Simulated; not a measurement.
# P2Nd2, r2SCAN: a self-consistent calculation at fixed positions

Program: an electronic-structure code (development build), plane waves with its own PAW datasets. The cell matches entry 1538156 of the Crystallography Open Database, at 1.022 times its volume per atom.

## Input

Lengths are in Å, energies in eV and positions fractional. Keys for the starting density, mixing and convergence are left out.

```yaml
crystal:
  lattice:
    - [2.939782, 5.879564, 2.939782]
    - [2.939782, 0.0, 2.939782]
    - [-2.939782, 0.0, 2.939782]
  atoms:
    - { symbol: P, position: [0.0, 0.5, 0.5], spin: 0.0 }
    - { symbol: P, position: [0.5, 0.5, 0.0], spin: 0.0 }
    - { symbol: Nd, position: [0.0, 0.0, 0.0], spin: 3.0 }
    - { symbol: Nd, position: [0.5, 0.0, 0.5], spin: -3.0 }
kpoints:
  mp_grid: { grid: [3, 5, 4], shift: [0.0, 0.0, 0.0] }
magnetization:
  spin_polarized: true
scf:
  occupations: { method: fermi_dirac }
hamiltonian:
  pseudopotentials: { kind: paw }
  xc: r2scan
basis:
  ecutwfc: 500
```

## Result

- Free energy: -16215.9760 eV per cell, -4053.9940 eV per atom (its zero depends on the PAW datasets)
- Energy extrapolated to zero smearing: -16215.9694 eV per cell
- Valence electrons: 38
- k-points at the start of the run: 31 (the crystal's symmetry wasn't imposed)
- Spin: collinear
- Total spin moment of the cell: about 0.0 μB

Electrons near each atom are the smooth valence density's integral over a sphere (radii in Å: P 1.39, Nd 1.40). The spheres may overlap, only waves up to 11 Å⁻¹ are summed, and the values aren't ionic charges. The spin moments are the program's own, from other spheres that don't overlap.

| Atom | Electrons | Spin moment, μB |
|---|---|---|
| P 1 | 4.60 | -0.03 |
| P 2 | 4.60 | 0.03 |
| Nd 3 | 11.46 | 3.05 |
| Nd 4 | 11.46 | -3.05 |

Long-wave Fourier components of the smooth valence density, as its integral over the cell times exp(-iG·r), in electrons:

| h k l | d, Å | Re | Im |
|---|---|---|---|
| 1 0 1 | 3.395 | 10.3 | 0.00 |
| 0 1 0 | 3.395 | 10.3 | 0.00 |
| 1 0 -1 | 3.395 | 10.3 | 0.00 |
| 2 1 0 | 3.395 | 10.3 | 0.00 |
| 1 1 1 | 2.940 | 16.3 | 0.00 |
| 1 1 -1 | 2.940 | 16.3 | 0.00 |
| 2 0 0 | 2.940 | 16.3 | 0.00 |
| 0 0 2 | 2.079 | 7.70 | 0.00 |
| 1 -1 1 | 2.079 | 7.72 | 0.00 |
| 1 -1 -1 | 2.079 | 7.72 | 0.00 |
| 3 1 1 | 2.079 | 7.72 | 0.00 |
| 2 2 0 | 2.079 | 7.71 | 0.00 |
| 3 1 -1 | 2.079 | 7.72 | 0.00 |
| 0 1 2 | 1.773 | 4.57 | 0.00 |

This state isn't known to be the ground state. An open f shell has many self-consistent states, and a run often ends in a higher one.
